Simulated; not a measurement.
# ThAs, a composed functional: a self-consistent calculation at fixed positions

Program: an electronic-structure code (development build), plane waves with its own PAW datasets. The cell is strained, with displaced atoms. It was generated, and needn't be a real material.

## Input

Lengths are in Å, energies in eV and positions fractional. Keys for the starting density, mixing and convergence are left out.

```yaml
crystal:
  lattice:
    - [0.023314, 3.085836, 3.116282]
    - [3.045141, 0.027215, 3.112381]
    - [2.997059, 3.033854, 0.075297]
  atoms:
    - { symbol: Th, position: [0.00703, 0.986752, 0.006906] }
    - { symbol: As, position: [0.499396, 0.502357, 0.506514] }
kpoints:
  mp_grid: { grid: [5, 5, 5], shift: [0.0, 0.5, 0.5] }
magnetization:
  spin_polarized: false
scf:
  occupations: { method: fermi_dirac }
  lower_state_search: "off"
hamiltonian:
  pseudopotentials: { kind: paw }
  xc: { exchange: { rpbe: 0.3, b88: 0.7 }, correlation: lda }
basis:
  ecutwfc: 420
```

## Result

- Free energy: -18285.9281 eV per cell, -9142.9640 eV per atom (its zero depends on the PAW datasets)
- Energy extrapolated to zero smearing: -18285.8986 eV per cell
- Valence electrons: 27
- k-points at the start of the run: 63
- Spin: not polarised

Electrons near each atom are the smooth valence density's integral over a sphere (radii in Å: Th 1.40, As 1.40). The spheres may overlap, only waves up to 11 Å⁻¹ are summed, and the values aren't ionic charges.

| Atom | Electrons |
|---|---|
| Th 1 | 8.53 |
| As 2 | 14.35 |

Long-wave Fourier components of the smooth valence density, as its integral over the cell times exp(-iG·r), in electrons:

| h k l | d, Å | Re | Im |
|---|---|---|---|
| 1 1 1 | 3.562 | -6.09 | 0.57 |
| 1 0 0 | 3.526 | -6.13 | -0.27 |
| 0 1 0 | 3.521 | -6.15 | 0.59 |
| 0 0 1 | 3.447 | -6.16 | 0.24 |
| 1 1 0 | 3.075 | 14.3 | 0.04 |
| 1 0 1 | 3.045 | 14.2 | -0.72 |
| 0 1 1 | 3.009 | 14.0 | -0.41 |
| 2 1 1 | 2.193 | 9.44 | -0.46 |
| 1 2 1 | 2.176 | 9.30 | -0.40 |
| 1 -1 0 | 2.150 | 9.14 | -0.04 |
| 0 1 -1 | 2.136 | 9.08 | 0.38 |
| 1 1 2 | 2.131 | 9.00 | -0.78 |
| 1 0 -1 | 2.126 | 9.00 | 0.34 |
| 2 2 1 | 1.873 | -5.83 | 0.44 |

This state isn't known to be the ground state.
